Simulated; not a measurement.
# TeBr2, r2SCAN: a self-consistent calculation at fixed positions

Program: an electronic-structure code (development build), plane waves with its own PAW datasets. The cell is a known structure type with other elements put in, at an estimated volume. It was generated, and needn't be a real material.

## Input

Lengths are in Å, energies in eV and positions fractional. Keys for the starting density, mixing and convergence are left out.

```yaml
crystal:
  lattice:
    - [4.113108, 0.0, 0.0]
    - [-2.056554, 3.56206, 0.0]
    - [0.0, 0.0, 6.75802]
  atoms:
    - { symbol: Te, position: [0.0, 0.0, 0.0] }
    - { symbol: Br, position: [0.33333, 0.66667, 0.25] }
    - { symbol: Br, position: [0.66667, 0.33333, 0.75] }
kpoints:
  mp_grid: { grid: [5, 5, 3], shift: [0.0, 0.0, 0.5] }
magnetization:
  spin_polarized: false
scf:
  occupations: { method: gaussian, width: 0.033 }
  lower_state_search: "off"
hamiltonian:
  pseudopotentials: { kind: paw }
  xc: r2scan
basis:
  ecutwfc: 500
```

## Result

- Free energy: -12579.4557 eV per cell, -4193.1519 eV per atom (its zero depends on the PAW datasets)
- Energy extrapolated to zero smearing: -12579.4533 eV per cell
- Valence electrons: 30
- k-points at the start of the run: 12
- Spin: not polarised

Electrons near each atom are the smooth valence density's integral over a sphere (radii in Å: Te 1.40, Br 1.40). The spheres may overlap, only waves up to 11 Å⁻¹ are summed, and the values aren't ionic charges.

| Atom | Electrons |
|---|---|
| Te 1 | 13.87 |
| Br 2 | 5.99 |
| Br 3 | 5.99 |

Long-wave Fourier components of the smooth valence density, as its integral over the cell times exp(-iG·r), in electrons:

| h k l | d, Å | Re | Im |
|---|---|---|---|
| 0 0 1 | 6.758 | 14.0 | 0.00 |
| 0 1 0 | 3.562 | 6.91 | 0.00 |
| 1 0 0 | 3.562 | 6.91 | 0.00 |
| 1 -1 0 | 3.562 | 6.91 | 0.00 |
| 0 0 2 | 3.379 | 3.37 | 0.00 |
| 0 1 1 | 3.151 | 15.0 | 0.00 |
| 0 1 -1 | 3.151 | 4.35 | 0.00 |
| 1 0 1 | 3.151 | 4.35 | 0.00 |
| 1 0 -1 | 3.151 | 15.0 | 0.00 |
| 1 -1 1 | 3.151 | 15.0 | 0.00 |
| 1 -1 -1 | 3.151 | 4.35 | 0.00 |
| 0 1 2 | 2.451 | 9.53 | 0.00 |
| 0 1 -2 | 2.451 | 9.34 | 0.00 |
| 1 0 2 | 2.451 | 9.34 | 0.00 |

This state isn't known to be the ground state.
